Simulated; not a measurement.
# RbCd4As3I2O2Cl2, r2SCAN: a self-consistent calculation at fixed positions

Program: an electronic-structure code (development build), plane waves with its own PAW datasets. The cell is a stack of two films. It was generated, and needn't be a real material.

## Input

Lengths are in Å, energies in eV and positions fractional. Keys for the starting density, mixing and convergence are left out.

```yaml
crystal:
  lattice:
    - [4.273861, -0.010401, -0.007355]
    - [-1.128796, 3.591636, 0.035137]
    - [-0.036514, 0.190309, 21.391274]
  atoms:
    - { symbol: Rb, position: [0.602743, 0.569823, 0.207552] }
    - { symbol: Cd, position: [0.300858, 0.914485, 0.054977] }
    - { symbol: Cd, position: [0.950276, 0.235841, 0.359589] }
    - { symbol: Cd, position: [0.27833, 0.884465, 0.472013] }
    - { symbol: Cd, position: [0.626572, 0.576279, 0.581095] }
    - { symbol: As, position: [0.276915, 0.8816, 0.328692] }
    - { symbol: As, position: [0.961718, 0.220634, 0.083005] }
    - { symbol: As, position: [0.940793, 0.229172, 0.526287] }
    - { symbol: I, position: [0.201053, 0.131087, 0.854509] }
    - { symbol: I, position: [0.705446, 0.662454, 0.769179] }
    - { symbol: O, position: [0.203282, 0.629277, 0.80102] }
    - { symbol: O, position: [0.698077, 0.128795, 0.823933] }
    - { symbol: Cl, position: [0.214212, 0.628088, 0.93054] }
    - { symbol: Cl, position: [0.72405, 0.120194, 0.694092] }
kpoints:
  mp_grid: { grid: [5, 5, 1], shift: [0.0, 0.0, 0.0] }
magnetization:
  spin_polarized: false
scf:
  occupations: { method: gaussian, width: 0.0193 }
  lower_state_search: "off"
hamiltonian:
  pseudopotentials: { kind: paw }
  xc: r2scan
basis:
  ecutwfc: 500
```

## Result

- Free energy: -69292.8601 eV per cell, -4949.4900 eV per atom (its zero depends on the PAW datasets)
- Energy extrapolated to zero smearing: -69292.8590 eV per cell
- Valence electrons: 194
- k-points at the start of the run: 13
- Spin: not polarised

Electrons near each atom are the smooth valence density's integral over a sphere (radii in Å: Rb 1.40, Cd 1.40, As 1.40, I 1.40, O 0.95, Cl 1.28). The spheres may overlap, only waves up to 11 Å⁻¹ are summed, and the values aren't ionic charges.

| Atom | Electrons |
|---|---|
| Rb 1 | 7.47 |
| Cd 2 | 18.96 |
| Cd 3 | 18.92 |
| Cd 4 | 18.73 |
| Cd 5 | 18.73 |
| As 6 | 14.26 |
| As 7 | 14.30 |
| As 8 | 14.26 |
| I 9 | 15.17 |
| I 10 | 15.25 |
| O 11 | 5.70 |
| O 12 | 5.70 |
| Cl 13 | 6.32 |
| Cl 14 | 6.37 |

Long-wave Fourier components of the smooth valence density, as its integral over the cell times exp(-iG·r), in electrons:

| h k l | d, Å | Re | Im |
|---|---|---|---|
| 0 0 1 | 21.389 | -16.5 | 7.96 |
| 0 0 2 | 10.694 | 16.5 | 15.9 |
| 0 0 3 | 7.130 | -17.4 | -26.0 |
| 0 0 4 | 5.347 | -5.31 | -66.2 |
| 0 0 5 | 4.278 | -8.80 | 4.58 |
| 1 0 0 | 4.074 | 13.0 | -15.5 |
| 1 0 1 | 4.004 | -20.5 | -31.1 |
| 1 0 -1 | 4.000 | 20.3 | -4.38 |
| 1 0 2 | 3.810 | 38.2 | -8.68 |
| 1 0 -2 | 3.804 | -19.8 | -41.3 |
| 0 1 0 | 3.588 | 21.2 | -1.40 |
| 0 0 6 | 3.565 | 3.84 | -22.2 |
| 0 1 1 | 3.550 | 0.45 | -17.1 |
| 1 0 3 | 3.541 | -7.16 | -15.4 |

This state isn't known to be the ground state.
